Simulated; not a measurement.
# Pd4As4Se4, revPBE: a self-consistent calculation at fixed positions

Program: an electronic-structure code (development build), plane waves with its own PAW datasets. The cell is strained, with displaced atoms. It was generated, and needn't be a real material.

## Input

Lengths are in Å, energies in eV and positions fractional. Keys for the starting density, mixing and convergence are left out.

```yaml
crystal:
  lattice:
    - [5.881322, -0.002246, -0.03772]
    - [-0.002246, 6.130553, 0.103219]
    - [-0.03772, 0.103219, 6.126371]
  atoms:
    - { symbol: Pd, position: [0.98939, 0.000614, 0.005666] }
    - { symbol: Pd, position: [0.509119, 0.002075, 0.47746] }
    - { symbol: Pd, position: [0.496795, 0.499225, 0.006038] }
    - { symbol: Pd, position: [0.004983, 0.494912, 0.488323] }
    - { symbol: As, position: [0.614254, 0.626636, 0.622466] }
    - { symbol: As, position: [0.883819, 0.37854, 0.107045] }
    - { symbol: As, position: [0.102849, 0.885504, 0.396432] }
    - { symbol: As, position: [0.387089, 0.099666, 0.898322] }
    - { symbol: Se, position: [0.403464, 0.37785, 0.361652] }
    - { symbol: Se, position: [0.110062, 0.616763, 0.882263] }
    - { symbol: Se, position: [0.885403, 0.123499, 0.622381] }
    - { symbol: Se, position: [0.621131, 0.861158, 0.115535] }
kpoints:
  mp_grid: { grid: [3, 3, 3], shift: [0.0, 0.0, 0.5] }
magnetization:
  spin_polarized: false
scf:
  occupations: { method: fermi_dirac }
  lower_state_search: "off"
hamiltonian:
  pseudopotentials: { kind: paw }
  xc: revpbe
basis:
  ecutwfc: 420
```

## Result

- Free energy: -69250.7584 eV per cell, -5770.8965 eV per atom (its zero depends on the PAW datasets)
- Energy extrapolated to zero smearing: -69250.6689 eV per cell
- Valence electrons: 196
- k-points at the start of the run: 14
- Spin: not polarised

Electrons near each atom are the smooth valence density's integral over a sphere (radii in Å: Pd 1.40, As 1.40, Se 1.40). The spheres may overlap, only waves up to 11 Å⁻¹ are summed, and the values aren't ionic charges.

| Atom | Electrons |
|---|---|
| Pd 1 | 17.56 |
| Pd 2 | 17.50 |
| Pd 3 | 17.64 |
| Pd 4 | 17.46 |
| As 5 | 13.98 |
| As 6 | 14.13 |
| As 7 | 14.06 |
| As 8 | 14.01 |
| Se 9 | 15.20 |
| Se 10 | 15.15 |
| Se 11 | 15.18 |
| Se 12 | 15.28 |

Long-wave Fourier components of the smooth valence density, as its integral over the cell times exp(-iG·r), in electrons:

| h k l | d, Å | Re | Im |
|---|---|---|---|
| 0 1 0 | 6.128 | 0.36 | 0.99 |
| 0 0 1 | 6.123 | 2.84 | -4.61 |
| 1 0 0 | 5.881 | 0.08 | 4.09 |
| 0 1 1 | 4.406 | -3.59 | 2.54 |
| 1 0 -1 | 4.268 | -1.15 | -6.12 |
| 0 1 -1 | 4.260 | 0.51 | 1.53 |
| 1 -1 0 | 4.244 | 1.22 | 3.82 |
| 1 1 0 | 4.242 | 0.45 | 1.49 |
| 1 0 1 | 4.215 | -1.54 | 5.23 |
| 1 -1 -1 | 3.542 | 16.9 | 4.05 |
| 1 1 1 | 3.511 | 15.5 | 1.63 |
| 1 1 -1 | 3.464 | 10.3 | -3.89 |
| 1 -1 1 | 3.436 | 13.0 | -2.82 |
| 0 2 0 | 3.064 | 51.9 | 0.75 |

This state isn't known to be the ground state.
